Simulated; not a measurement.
# Ta2S4, BLYP: a self-consistent calculation at fixed positions

Program: an electronic-structure code (development build), plane waves with its own PAW datasets. The cell is a known structure type with other elements put in, at an estimated volume, with no exact symmetry. It was generated, and needn't be a real material.

## Input

Lengths are in Å, energies in eV and positions fractional. Keys for the starting density, mixing and convergence are left out.

```yaml
crystal:
  lattice:
    - [3.08731457, 0.04995934, 0.10305988]
    - [-1.50039027, 2.69265847, -0.06367152]
    - [0.37619758, -0.05117675, 12.39256526]
  atoms:
    - { symbol: Ta, position: [0.010515, 0.997914, 0.250142] }
    - { symbol: Ta, position: [0.980283, 0.003589, 0.749536] }
    - { symbol: S, position: [0.332951, 0.666047, 0.116303] }
    - { symbol: S, position: [0.653304, 0.324637, 0.623184] }
    - { symbol: S, position: [0.334825, 0.670164, 0.381382] }
    - { symbol: S, position: [0.660564, 0.342456, 0.878229] }
kpoints:
  mp_grid: { grid: [7, 7, 2], shift: [0.0, 0.0, 0.5] }
magnetization:
  spin_polarized: false
scf:
  occupations: { method: fermi_dirac }
  lower_state_search: "off"
hamiltonian:
  pseudopotentials: { kind: paw }
  xc: blyp
basis:
  ecutwfc: 420
```

## Result

- Free energy: -23542.9700 eV per cell, -3923.8283 eV per atom (its zero depends on the PAW datasets)
- Energy extrapolated to zero smearing: -23542.9068 eV per cell
- Valence electrons: 50
- k-points at the start of the run: 49
- Spin: not polarised

Electrons near each atom are the smooth valence density's integral over a sphere (radii in Å: Ta 1.40, S 1.32). The spheres may overlap, only waves up to 11 Å⁻¹ are summed, and the values aren't ionic charges.

| Atom | Electrons |
|---|---|
| Ta 1 | 11.63 |
| Ta 2 | 11.77 |
| S 3 | 5.57 |
| S 4 | 5.66 |
| S 5 | 5.59 |
| S 6 | 5.64 |

Long-wave Fourier components of the smooth valence density, as its integral over the cell times exp(-iG·r), in electrons:

| h k l | d, Å | Re | Im |
|---|---|---|---|
| 0 0 1 | 12.373 | 0.04 | 0.26 |
| 0 0 2 | 6.186 | -20.3 | -0.03 |
| 0 0 3 | 4.124 | 0.31 | -0.48 |
| 0 0 4 | 3.093 | 2.57 | -0.01 |
| 1 0 0 | 2.719 | 6.95 | 0.22 |
| 0 1 0 | 2.716 | 7.28 | -0.05 |
| 1 0 1 | 2.684 | -6.16 | -0.20 |
| 0 1 -1 | 2.659 | -5.53 | 0.14 |
| 0 1 1 | 2.648 | 5.05 | 0.01 |
| 1 -1 0 | 2.644 | 7.19 | 0.23 |
| 1 0 -1 | 2.627 | 5.97 | 0.23 |
| 1 -1 1 | 2.618 | 3.79 | 0.06 |
| 1 -1 -1 | 2.554 | -3.43 | -0.12 |
| 1 0 2 | 2.537 | -10.8 | -0.48 |

This state isn't known to be the ground state.
